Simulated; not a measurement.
# S6B2Tl2, PBE: a self-consistent calculation at fixed positions

Program: an electronic-structure code (development build), plane waves with its own PAW datasets. The cell is a known structure type with other elements put in, at an estimated volume. It was generated, and needn't be a real material.

## Input

Lengths are in Å, energies in eV and positions fractional. Keys for the starting density, mixing and convergence are left out.

```yaml
crystal:
  lattice:
    - [-2.755876, 0.0, 6.224864]
    - [5.970222, 0.0, 0.0]
    - [1.607173, 5.862073, 3.112432]
  atoms:
    - { symbol: S, position: [0.07831, 0.09689, 0.86722] }
    - { symbol: S, position: [0.94553, 0.46411, 0.13278] }
    - { symbol: B, position: [0.7241, 0.8051, 0.0478] }
    - { symbol: B, position: [0.7719, 0.3529, 0.9522] }
    - { symbol: S, position: [0.51661, 0.96001, 0.10538] }
    - { symbol: S, position: [0.62199, 0.56539, 0.89462] }
    - { symbol: S, position: [0.69343, 0.57983, 0.33474] }
    - { symbol: S, position: [0.02817, 0.41457, 0.66526] }
    - { symbol: Tl, position: [0.11348, 0.0855, 0.35108] }
    - { symbol: Tl, position: [0.46456, 0.93658, 0.64892] }
kpoints:
  mp_grid: { grid: [4, 4, 3], shift: [0.0, 0.5, 0.0] }
magnetization:
  spin_polarized: false
scf:
  occupations: { method: gaussian, width: 0.1485 }
  lower_state_search: "off"
hamiltonian:
  pseudopotentials: { kind: paw }
  xc: pbe
basis:
  ecutwfc: 420
```

## Result

- Free energy: -28615.6160 eV per cell, -2861.5616 eV per atom (its zero depends on the PAW datasets)
- Energy extrapolated to zero smearing: -28615.6160 eV per cell
- Valence electrons: 68
- k-points at the start of the run: 24
- Spin: not polarised

Electrons near each atom are the smooth valence density's integral over a sphere (radii in Å: S 1.32, B 1.15, Tl 1.40). The spheres may overlap, only waves up to 11 Å⁻¹ are summed, and the values aren't ionic charges.

| Atom | Electrons |
|---|---|
| S 1 | 5.27 |
| S 2 | 5.27 |
| B 3 | 2.97 |
| B 4 | 2.97 |
| S 5 | 5.44 |
| S 6 | 5.44 |
| S 7 | 5.28 |
| S 8 | 5.28 |
| Tl 9 | 11.13 |
| Tl 10 | 11.13 |

Long-wave Fourier components of the smooth valence density, as the integral over the cell of the density times exp(-iG·r), in electrons:

| h k l | d, Å | Re | Im |
|---|---|---|---|
| 0 0 1 | 5.862 | 1.08 | 0.00 |
| 1 0 0 | 5.498 | 1.03 | 2.07 |
| 1 0 1 | 5.498 | 1.03 | 2.07 |
| 0 1 0 | 4.949 | 9.16 | -1.67 |
| 0 1 1 | 4.949 | -9.16 | 1.67 |
| 1 -1 1 | 3.933 | -5.06 | -9.82 |
| 1 -1 -1 | 3.933 | 5.06 | 9.82 |
| 1 0 2 | 3.310 | -1.39 | 13.8 |
| 1 0 -1 | 3.310 | -1.39 | 13.8 |
| 2 -1 0 | 3.221 | 12.3 | -1.58 |
| 2 -1 1 | 3.221 | -12.3 | 1.58 |
| 0 1 2 | 3.178 | 4.00 | -0.35 |
| 0 1 -1 | 3.178 | -4.00 | 0.35 |
| 2 0 1 | 3.112 | -7.37 | 6.88 |

This state isn't known to be the ground state.
